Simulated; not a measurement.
# Be18O18, r2SCAN +U: a self-consistent calculation at fixed positions

Program: an electronic-structure code (development build), plane waves with its own PAW datasets. The cell is a crystal's, with a point defect. It was generated, and needn't be a real material.

## Input

Lengths are in Å, energies in eV and positions fractional. Keys for the starting density, mixing and convergence are left out.

```yaml
crystal:
  lattice:
    - [8.027625, 0.0, 0.0]
    - [-4.0138125, 6.95212718, 0.0]
    - [0.0, 0.0, 4.32153813]
  atoms:
    - { symbol: Be, position: [0.111111111, 0.888888889, 0.0] }
    - { symbol: Be, position: [0.111111111, 0.222222222, 0.0] }
    - { symbol: Be, position: [0.125154801, 0.562577401, 0.007646789] }
    - { symbol: Be, position: [0.444444444, 0.888888889, 0.0] }
    - { symbol: Be, position: [0.444444444, 0.222222222, 0.0] }
    - { symbol: Be, position: [0.444444444, 0.555555556, 0.0] }
    - { symbol: Be, position: [0.777777778, 0.888888889, 0.0] }
    - { symbol: Be, position: [0.770755933, 0.208178532, 0.007646789] }
    - { symbol: Be, position: [0.770755933, 0.562577401, 0.007646789] }
    - { symbol: Be, position: [0.222222222, 0.777777778, 0.5] }
    - { symbol: Be, position: [0.222222222, 0.111111111, 0.5] }
    - { symbol: Be, position: [0.222222222, 0.444444444, 0.5] }
    - { symbol: Be, position: [0.555555556, 0.777777778, 0.5] }
    - { symbol: Be, position: [0.555555556, 0.111111111, 0.5] }
    - { symbol: Be, position: [0.555555556, 0.444444444, 0.5] }
    - { symbol: Be, position: [0.888888889, 0.777777778, 0.5] }
    - { symbol: Be, position: [0.888888889, 0.111111111, 0.5] }
    - { symbol: Be, position: [0.888888889, 0.444444444, 0.476148673] }
    - { symbol: O, position: [0.111111111, 0.888888889, 0.379] }
    - { symbol: O, position: [0.111111111, 0.222222222, 0.379] }
    - { symbol: O, position: [0.111111111, 0.555555556, 0.379] }
    - { symbol: O, position: [0.444444444, 0.888888889, 0.379] }
    - { symbol: O, position: [0.444444444, 0.222222222, 0.379] }
    - { symbol: O, position: [0.444444444, 0.555555556, 0.379] }
    - { symbol: O, position: [0.777777778, 0.888888889, 0.379] }
    - { symbol: O, position: [0.777777778, 0.222222222, 0.379] }
    - { symbol: O, position: [0.777777778, 0.555555556, 0.379] }
    - { symbol: O, position: [0.222222222, 0.777777778, 0.879] }
    - { symbol: O, position: [0.222222222, 0.111111111, 0.879] }
    - { symbol: O, position: [0.222222222, 0.444444444, 0.879] }
    - { symbol: O, position: [0.555555556, 0.777777778, 0.879] }
    - { symbol: O, position: [0.555555556, 0.111111111, 0.879] }
    - { symbol: O, position: [0.555555556, 0.444444444, 0.879] }
    - { symbol: O, position: [0.888888889, 0.777777778, 0.879] }
    - { symbol: O, position: [0.888888889, 0.111111111, 0.879] }
    - { symbol: O, position: [0.888888889, 0.444444444, 0.879], spin: 1.0 }
kpoints:
  mp_grid: { grid: [3, 3, 4], shift: [0.0, 0.0, 0.0] }
magnetization:
  spin_polarized: true
scf:
  occupations: { method: gaussian, width: 0.017 }
hamiltonian:
  pseudopotentials: { kind: paw }
  xc: r2scan
  hubbard:
    projectors: all-electron-ortho-atomic
    sites: [{ species: O, l: p, u_eff: 6.9 }]
basis:
  ecutwfc: 500
total_charge: 1
```

## Result

- Free energy: -11955.4597 eV per cell, -332.0961 eV per atom (its zero depends on the PAW datasets)
- Energy extrapolated to zero smearing: -11955.4597 eV per cell
- Valence electrons: 143
- k-points at the start of the run: 19 (the crystal's symmetry wasn't imposed)
- Spin: collinear
- Total spin moment of the cell: about 1.0 μB

Electrons near each atom are the smooth valence density's integral over a sphere (radii in Å: Be 1.31, O 0.95). The spheres may overlap, only waves up to 11 Å⁻¹ are summed, and the values aren't ionic charges. The spin moments are the program's own, from other spheres that don't overlap.

| Atom | Electrons | Spin moment, μB |
|---|---|---|
| Be 1 | 4.59 | 0.00 |
| Be 2 | 4.59 | 0.00 |
| Be 3 | 4.59 | 0.00 |
| Be 4 | 4.59 | 0.00 |
| Be 5 | 4.59 | 0.00 |
| Be 6 | 4.60 | 0.00 |
| Be 7 | 4.59 | 0.00 |
| Be 8 | 4.52 | 0.01 |
| Be 9 | 4.59 | 0.00 |
| Be 10 | 4.59 | 0.00 |
| Be 11 | 4.59 | 0.00 |
| Be 12 | 4.59 | 0.00 |
| Be 13 | 4.60 | 0.00 |
| Be 14 | 4.59 | 0.00 |
| Be 15 | 4.59 | 0.00 |
| Be 16 | 4.59 | 0.00 |
| Be 17 | 4.59 | 0.00 |
| Be 18 | 4.60 | 0.00 |
| O 19 | 6.05 | 0.00 |
| O 20 | 6.05 | 0.00 |
| O 21 | 6.07 | 0.00 |
| O 22 | 6.05 | 0.00 |
| O 23 | 6.05 | 0.00 |
| O 24 | 6.05 | 0.00 |
| O 25 | 6.05 | 0.00 |
| O 26 | 6.07 | 0.01 |
| O 27 | 6.07 | 0.00 |
| O 28 | 6.06 | 0.02 |
| O 29 | 6.05 | 0.00 |
| O 30 | 6.06 | 0.00 |
| O 31 | 6.06 | 0.00 |
| O 32 | 6.06 | 0.02 |
| O 33 | 6.06 | 0.00 |
| O 34 | 6.06 | 0.02 |
| O 35 | 6.06 | 0.02 |
| O 36 | 5.64 | 0.68 |

Long-wave Fourier components of the smooth valence density, as its integral over the cell times exp(-iG·r), in electrons:

| h k l | d, Å | Re | Im |
|---|---|---|---|
| 1 0 0 | 6.952 | -0.45 | -0.31 |
| 1 -1 0 | 6.952 | 0.49 | 0.24 |
| 0 1 0 | 6.952 | 0.43 | 0.23 |
| 0 0 1 | 4.322 | -0.31 | -0.56 |
| 2 -1 0 | 4.014 | 0.27 | 0.46 |
| 1 1 0 | 4.014 | 0.21 | 0.39 |
| 1 -2 0 | 4.014 | -0.44 | 0.01 |
| 1 0 1 | 3.670 | -0.05 | -0.50 |
| 1 0 -1 | 3.670 | -0.58 | 0.11 |
| 1 -1 1 | 3.670 | 0.19 | 0.56 |
| 1 -1 -1 | 3.670 | 0.46 | -0.21 |
| 0 1 1 | 3.670 | 0.15 | 0.47 |
| 0 1 -1 | 3.670 | 0.43 | -0.20 |
| 2 0 0 | 3.476 | -0.14 | -0.53 |

This state isn't known to be the ground state.
